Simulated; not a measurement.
# OPH, a composed functional: a self-consistent calculation at fixed positions

Program: an electronic-structure code (development build), plane waves with its own PAW datasets. The system is an isolated atom, molecule or cluster in a periodic box.

## Input

Lengths are in Å, energies in eV and positions fractional. Keys for the starting density, mixing and convergence are left out.

```yaml
crystal:
  lattice:
    - [8.815636, 0.0, 0.0]
    - [0.0, 9.40279, 0.0]
    - [0.0, 0.0, 10.082452]
  atoms:
    - { symbol: O, position: [0.458834384, 0.430182597, 0.598816176] }
    - { symbol: P, position: [0.538767967, 0.569817403, 0.54091668] }
    - { symbol: H, position: [0.541165616, 0.565393584, 0.401183824] }
kpoints:
  mp_grid: { grid: [1, 1, 1], shift: [0.0, 0.0, 0.0] }
magnetization:
  spin_polarized: false
scf:
  occupations: { method: fermi_dirac, width: 0.052 }
  lower_state_search: "off"
hamiltonian:
  pseudopotentials: { kind: paw }
  xc:
    exchange: { pbe: { weight: 1.0, kappa: 0.837, mu: 0.2718 } }
    correlation: { pbe: { weight: 1.0, beta: 0.0312 } }
basis:
  ecutwfc: 420
```

## Result

- Free energy: -1358.3688 eV per cell, -452.7896 eV per atom (its zero depends on the PAW datasets)
- Energy extrapolated to zero smearing: -1358.3688 eV per cell
- Valence electrons: 12
- k-points at the start of the run: 1
- Spin: not polarised

Electrons near each atom are the smooth valence density's integral over a sphere (radii in Å: O 0.95, P 1.39, H 0.66). The spheres may overlap, only waves up to 11 Å⁻¹ are summed, and the values aren't ionic charges.

| Atom | Electrons |
|---|---|
| O 1 | 5.61 |
| P 2 | 5.29 |
| H 3 | 0.78 |

Long-wave Fourier components of the smooth valence density, as its integral over the cell times exp(-iG·r), in electrons:

| h k l | d, Å | Re | Im |
|---|---|---|---|
| 0 0 1 | 10.082 | -9.83 | 4.14 |
| 0 1 0 | 9.403 | -10.1 | -0.41 |
| 1 0 0 | 8.816 | -10.8 | -0.29 |
| 0 1 1 | 6.877 | 9.50 | -3.34 |
| 0 1 -1 | 6.877 | 7.10 | 3.66 |
| 1 0 1 | 6.637 | 9.60 | -3.61 |
| 1 0 -1 | 6.637 | 8.10 | 3.88 |
| 1 1 0 | 6.431 | 7.97 | 0.83 |
| 1 -1 0 | 6.431 | 10.3 | -0.16 |
| 1 1 1 | 5.422 | -8.35 | 2.31 |
| 1 1 -1 | 5.422 | -4.69 | -3.19 |
| 1 -1 1 | 5.422 | -8.00 | 3.66 |
| 1 -1 -1 | 5.422 | -8.94 | -3.55 |
| 0 0 2 | 5.041 | 4.77 | -6.06 |

This state isn't known to be the ground state.
